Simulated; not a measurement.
# La2Br6, r2SCAN: a self-consistent calculation at fixed positions

Program: an electronic-structure code (development build), plane waves with its own PAW datasets. The cell is a known structure type with other elements put in, then strained and with its atoms displaced. It was generated, and needn't be a real material.

## Input

Lengths are in Å, energies in eV and positions fractional. Keys for the starting density, mixing and convergence are left out.

```yaml
crystal:
  lattice:
    - [4.13652, 7.091981, -0.02954]
    - [-4.037398, 7.034753, 0.01618]
    - [-0.025566, -0.004313, 4.52202]
  atoms:
    - { symbol: La, position: [0.669433, 0.673541, 0.277715] }
    - { symbol: La, position: [0.29022, 0.347538, 0.79184] }
    - { symbol: Br, position: [0.287974, 0.114384, 0.327938] }
    - { symbol: Br, position: [0.886239, 0.42156, 0.695593] }
    - { symbol: Br, position: [0.604075, 0.283203, 0.216158] }
    - { symbol: Br, position: [0.723989, 0.912253, 0.808692] }
    - { symbol: Br, position: [0.083482, 0.627024, 0.24724] }
    - { symbol: Br, position: [0.413854, 0.679047, 0.697049] }
kpoints:
  mp_grid: { grid: [3, 3, 4], shift: [0.0, 0.0, 0.0] }
magnetization:
  spin_polarized: false
scf:
  occupations: { method: fermi_dirac, width: 0.0302 }
  lower_state_search: "off"
hamiltonian:
  pseudopotentials: { kind: paw }
  xc: r2scan
basis:
  ecutwfc: 500
```

## Result

- Free energy: -29303.5967 eV per cell, -3662.9496 eV per atom (its zero depends on the PAW datasets)
- Energy extrapolated to zero smearing: -29303.5967 eV per cell
- Valence electrons: 64
- k-points at the start of the run: 19
- Spin: not polarised

Electrons near each atom are the smooth valence density's integral over a sphere (radii in Å: La 1.40, Br 1.40). The spheres may overlap, only waves up to 11 Å⁻¹ are summed, and the values aren't ionic charges.

| Atom | Electrons |
|---|---|
| La 1 | 8.10 |
| La 2 | 8.06 |
| Br 3 | 6.18 |
| Br 4 | 6.23 |
| Br 5 | 6.11 |
| Br 6 | 6.12 |
| Br 7 | 6.15 |
| Br 8 | 6.16 |

Long-wave Fourier components of the smooth valence density, as its integral over the cell times exp(-iG·r), in electrons:

| h k l | d, Å | Re | Im |
|---|---|---|---|
| 1 0 0 | 7.117 | -8.99 | 0.86 |
| 1 1 0 | 7.063 | -13.2 | 1.34 |
| 0 1 0 | 7.032 | -12.6 | 0.78 |
| 0 0 1 | 4.522 | -2.09 | -0.34 |
| 2 1 0 | 4.105 | 0.75 | 2.86 |
| 1 -1 0 | 4.087 | 4.45 | 0.65 |
| 1 2 0 | 4.055 | 3.21 | 2.73 |
| 1 0 -1 | 3.835 | -2.53 | 0.64 |
| 0 1 1 | 3.818 | 2.95 | -2.66 |
| 1 1 -1 | 3.811 | 1.32 | 7.05 |
| 1 1 1 | 3.805 | -0.83 | 6.62 |
| 1 0 1 | 3.798 | 2.10 | 2.13 |
| 0 1 -1 | 3.788 | -0.92 | 0.01 |
| 2 0 0 | 3.559 | -8.81 | -1.26 |

This state isn't known to be the ground state.
